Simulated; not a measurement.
# In2ZnTe4, PBE: a self-consistent calculation at fixed positions

Program: an electronic-structure code (development build), plane waves with its own PAW datasets. The cell is strained, with displaced atoms. It was generated, and needn't be a real material.

## Input

Lengths are in Å, energies in eV and positions fractional. Keys for the starting density, mixing and convergence are left out.

```yaml
crystal:
  lattice:
    - [-0.053776, 6.038462, 0.082839]
    - [6.035169, -0.053776, 0.017436]
    - [2.973266, 2.909531, -6.074679]
  atoms:
    - { symbol: In, position: [0.489401, 0.487868, 0.002298] }
    - { symbol: In, position: [0.736254, 0.245993, 0.509566] }
    - { symbol: Zn, position: [0.005815, 0.959449, 0.988957] }
    - { symbol: Te, position: [0.375587, 0.389949, 0.736365] }
    - { symbol: Te, position: [0.63285, 0.130947, 0.222183] }
    - { symbol: Te, position: [0.841386, 0.882615, 0.751603] }
    - { symbol: Te, position: [0.100195, 0.628113, 0.260199] }
kpoints:
  mp_grid: { grid: [4, 4, 3], shift: [0.0, 0.0, 0.5] }
magnetization:
  spin_polarized: false
scf:
  occupations: { method: fermi_dirac }
  lower_state_search: "off"
hamiltonian:
  pseudopotentials: { kind: paw }
  xc: pbe
basis:
  ecutwfc: 420
```

## Result

- Free energy: -42434.9578 eV per cell, -6062.1368 eV per atom (its zero depends on the PAW datasets)
- Energy extrapolated to zero smearing: -42434.9578 eV per cell
- Valence electrons: 102
- k-points at the start of the run: 26
- Spin: not polarised

Electrons near each atom are the smooth valence density's integral over a sphere (radii in Å: In 1.40, Zn 1.40, Te 1.40). The spheres may overlap, only waves up to 11 Å⁻¹ are summed, and the values aren't ionic charges.

| Atom | Electrons |
|---|---|
| In 1 | 11.74 |
| In 2 | 11.78 |
| Zn 3 | 11.34 |
| Te 4 | 14.27 |
| Te 5 | 14.26 |
| Te 6 | 14.37 |
| Te 7 | 14.27 |

Long-wave Fourier components of the smooth valence density, as its integral over the cell times exp(-iG·r), in electrons:

| h k l | d, Å | Re | Im |
|---|---|---|---|
| 0 0 1 | 6.123 | 11.2 | 1.42 |
| 1 0 0 | 5.474 | -1.44 | 13.3 |
| 0 1 0 | 5.426 | -0.73 | -8.45 |
| 0 1 1 | 5.400 | 2.33 | 11.6 |
| 1 0 1 | 5.356 | -1.10 | -11.7 |
| 1 -1 0 | 4.306 | 9.01 | -1.33 |
| 1 1 1 | 4.230 | 9.19 | 3.72 |
| 1 -1 -1 | 3.548 | 29.1 | -44.2 |
| 1 1 0 | 3.519 | 24.6 | 46.5 |
| 1 -1 1 | 3.498 | 18.5 | 39.7 |
| 1 1 2 | 3.443 | 30.4 | -37.6 |
| 1 0 -1 | 3.425 | 0.75 | -4.09 |
| 0 1 -1 | 3.391 | 2.68 | 7.93 |
| 0 1 2 | 3.372 | -4.89 | -7.59 |

This state isn't known to be the ground state.
